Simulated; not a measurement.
# Ge2Rh2Tb, PBE: a self-consistent calculation at fixed positions

Program: an electronic-structure code (development build), plane waves with its own PAW datasets. The cell is a crystal's, with a point defect. It was generated, and needn't be a real material.

## Input

Lengths are in Å, energies in eV and positions fractional. Keys for the starting density, mixing and convergence are left out.

```yaml
crystal:
  lattice:
    - [-0.117687, 4.121974, 0.022544]
    - [4.114921, -0.117687, -0.01342]
    - [2.015417, 1.973923, -5.365774]
  atoms:
    - { symbol: Ge, position: [0.745916, 0.257642, 0.496451] }
    - { symbol: Rh, position: [0.233731, 0.734837, 0.508366] }
    - { symbol: Tb, position: [0.013363, 0.017208, 0.974815] }
    - { symbol: Ge, position: [0.395588, 0.335278, 0.247317] }
    - { symbol: Rh, position: [0.60504, 0.624834, 0.750288] }
kpoints:
  mp_grid: { grid: [5, 5, 4], shift: [0.0, 0.5, 0.5] }
magnetization:
  spin_polarized: false
scf:
  occupations: { method: fermi_dirac }
  lower_state_search: "off"
hamiltonian:
  pseudopotentials: { kind: paw }
  xc: pbe
basis:
  ecutwfc: 420
```

## Result

- Free energy: -31336.4608 eV per cell, -6267.2922 eV per atom (its zero depends on the PAW datasets)
- Energy extrapolated to zero smearing: -31336.0168 eV per cell
- Valence electrons: 81
- k-points at the start of the run: 50
- Spin: not polarised

Electrons near each atom are the smooth valence density's integral over a sphere (radii in Å: Ge 1.40, Rh 1.40, Tb 1.40). The spheres may overlap, only waves up to 11 Å⁻¹ are summed, and the values aren't ionic charges.

| Atom | Electrons |
|---|---|
| Ge 1 | 13.25 |
| Rh 2 | 16.51 |
| Tb 3 | 16.84 |
| Ge 4 | 13.29 |
| Rh 5 | 16.55 |

Long-wave Fourier components of the smooth valence density, as the integral over the cell of the density times exp(-iG·r), in electrons:

| h k l | d, Å | Re | Im |
|---|---|---|---|
| 0 0 1 | 5.370 | -10.9 | 5.40 |
| 1 0 0 | 3.857 | -4.10 | -1.77 |
| 0 1 1 | 3.846 | -4.04 | -4.69 |
| 0 1 0 | 3.831 | -2.72 | -0.15 |
| 1 0 1 | 3.831 | -1.13 | 1.34 |
| 1 -1 0 | 2.995 | 10.9 | -2.77 |
| 1 1 1 | 2.829 | 11.0 | 0.70 |
| 1 0 -1 | 2.716 | 20.4 | -1.59 |
| 0 1 2 | 2.707 | 21.8 | 3.94 |
| 0 1 -1 | 2.692 | 26.8 | -1.26 |
| 1 0 2 | 2.688 | 24.3 | 1.57 |
| 0 0 2 | 2.685 | 10.0 | 2.49 |
| 1 -1 -1 | 2.629 | 33.3 | -1.53 |
| 1 -1 1 | 2.603 | 24.0 | 3.34 |

This state isn't known to be the ground state. Spin polarisation was switched off, and a magnetic state may lie much lower.
